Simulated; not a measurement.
# S4Mo4Cu2, r2SCAN: a self-consistent calculation at fixed positions

Program: an electronic-structure code (development build), plane waves with its own PAW datasets. The cell is a known structure type with other elements put in, at an estimated volume. It was generated, and needn't be a real material.

## Input

Lengths are in Å, energies in eV and positions fractional. Keys for the starting density, mixing and convergence are left out.

```yaml
crystal:
  lattice:
    - [6.217274, 0.0, 0.0]
    - [0.0, 3.039589, 0.0]
    - [-2.379273, 0.0, 8.612651]
  atoms:
    - { symbol: S, position: [0.2783, 0.25, 0.9891] }
    - { symbol: S, position: [0.7217, 0.75, 0.0109] }
    - { symbol: Mo, position: [0.6645, 0.25, 0.4802] }
    - { symbol: Mo, position: [0.3355, 0.75, 0.5198] }
    - { symbol: Cu, position: [0.9971, 0.25, 0.3378] }
    - { symbol: Cu, position: [0.0029, 0.75, 0.6622] }
    - { symbol: S, position: [0.526, 0.25, 0.6933] }
    - { symbol: S, position: [0.474, 0.75, 0.3067] }
    - { symbol: Mo, position: [0.8943, 0.25, 0.8857] }
    - { symbol: Mo, position: [0.1057, 0.75, 0.1143] }
kpoints:
  mp_grid: { grid: [3, 6, 2], shift: [0.5, 0.0, 0.5] }
magnetization:
  spin_polarized: false
scf:
  occupations: { method: gaussian, width: 0.1198 }
  lower_state_search: "off"
hamiltonian:
  pseudopotentials: { kind: paw }
  xc: r2scan
basis:
  ecutwfc: 500
```

## Result

- Free energy: -36757.8373 eV per cell, -3675.7837 eV per atom (its zero depends on the PAW datasets)
- Energy extrapolated to zero smearing: -36757.8191 eV per cell
- Valence electrons: 118
- k-points at the start of the run: 12
- Spin: not polarised

Electrons near each atom are the smooth valence density's integral over a sphere (radii in Å: S 1.32, Mo 1.40, Cu 1.40). The spheres may overlap, only waves up to 11 Å⁻¹ are summed, and the values aren't ionic charges.

| Atom | Electrons |
|---|---|
| S 1 | 5.66 |
| S 2 | 5.66 |
| Mo 3 | 13.13 |
| Mo 4 | 13.13 |
| Cu 5 | 18.45 |
| Cu 6 | 18.45 |
| S 7 | 5.87 |
| S 8 | 5.87 |
| Mo 9 | 13.15 |
| Mo 10 | 13.15 |

Long-wave Fourier components of the smooth valence density, as its integral over the cell times exp(-iG·r), in electrons:

| h k l | d, Å | Re | Im |
|---|---|---|---|
| 0 0 1 | 8.613 | -18.3 | 0.00 |
| 1 0 0 | 5.993 | 30.5 | 0.00 |
| 1 0 -1 | 5.679 | 16.2 | 0.00 |
| 1 0 1 | 4.400 | 0.51 | 0.00 |
| 0 0 2 | 4.306 | 9.85 | 0.00 |
| 1 0 -2 | 4.045 | -3.19 | 0.00 |
| 1 0 2 | 3.125 | -28.8 | 0.00 |
| 2 0 -1 | 3.098 | -2.65 | 0.00 |
| 2 0 0 | 2.996 | 25.9 | 0.00 |
| 1 0 -3 | 2.908 | 26.0 | 0.00 |
| 0 0 3 | 2.871 | 15.8 | 0.00 |
| 0 1 1 | 2.866 | -11.6 | 0.00 |
| 0 1 -1 | 2.866 | 11.6 | 0.00 |
| 2 0 -2 | 2.840 | -13.7 | 0.00 |

This state isn't known to be the ground state.
